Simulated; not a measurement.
# ScK, r2SCAN: a self-consistent calculation at fixed positions

Program: an electronic-structure code (development build), plane waves with its own PAW datasets. The cell is a known structure type with other elements put in, then strained and with its atoms displaced. It was generated, and needn't be a real material.

## Input

Lengths are in Å, energies in eV and positions fractional. Keys for the starting density, mixing and convergence are left out.

```yaml
crystal:
  lattice:
    - [-0.045999, 3.039, 3.066629]
    - [3.050354, -0.063012, 3.083642]
    - [2.949859, 2.955518, 0.037483]
  atoms:
    - { symbol: Sc, position: [0.993331, 0.001102, 0.026519] }
    - { symbol: K, position: [0.49026, 0.496338, 0.512018] }
kpoints:
  mp_grid: { grid: [5, 5, 5], shift: [0.0, 0.5, 0.5] }
magnetization:
  spin_polarized: false
scf:
  occupations: { method: cold, width: 0.0101 }
  lower_state_search: "off"
hamiltonian:
  pseudopotentials: { kind: paw }
  xc: r2scan
basis:
  ecutwfc: 500
```

## Result

- Free energy: -3679.9396 eV per cell, -1839.9698 eV per atom (its zero depends on the PAW datasets)
- Energy extrapolated to zero smearing: -3679.9396 eV per cell
- Valence electrons: 20
- k-points at the start of the run: 63
- Spin: not polarised

Electrons near each atom are the smooth valence density's integral over a sphere (radii in Å: Sc 1.40, K 1.40). The spheres may overlap, only waves up to 11 Å⁻¹ are summed, and the values aren't ionic charges.

| Atom | Electrons |
|---|---|
| Sc 1 | 9.36 |
| K 2 | 8.04 |

Long-wave Fourier components of the smooth valence density, as its integral over the cell times exp(-iG·r), in electrons:

| h k l | d, Å | Re | Im |
|---|---|---|---|
| 0 1 0 | 3.575 | 1.39 | -0.18 |
| 1 0 0 | 3.549 | 1.38 | -0.05 |
| 1 1 1 | 3.476 | 1.29 | -0.96 |
| 0 0 1 | 3.420 | 1.24 | -0.72 |
| 1 1 0 | 3.056 | 11.2 | 0.63 |
| 1 0 1 | 3.026 | 11.1 | -0.85 |
| 0 1 1 | 3.020 | 11.0 | -1.33 |
| 1 -1 0 | 2.191 | 8.19 | 0.36 |
| 1 2 1 | 2.168 | 8.04 | -0.53 |
| 2 1 1 | 2.158 | 8.01 | -0.17 |
| 0 1 -1 | 2.142 | 7.88 | 1.06 |
| 1 0 -1 | 2.129 | 7.76 | 1.40 |
| 1 1 2 | 2.088 | 7.47 | -1.52 |
| 0 2 1 | 1.856 | 1.10 | -0.59 |

This state isn't known to be the ground state.
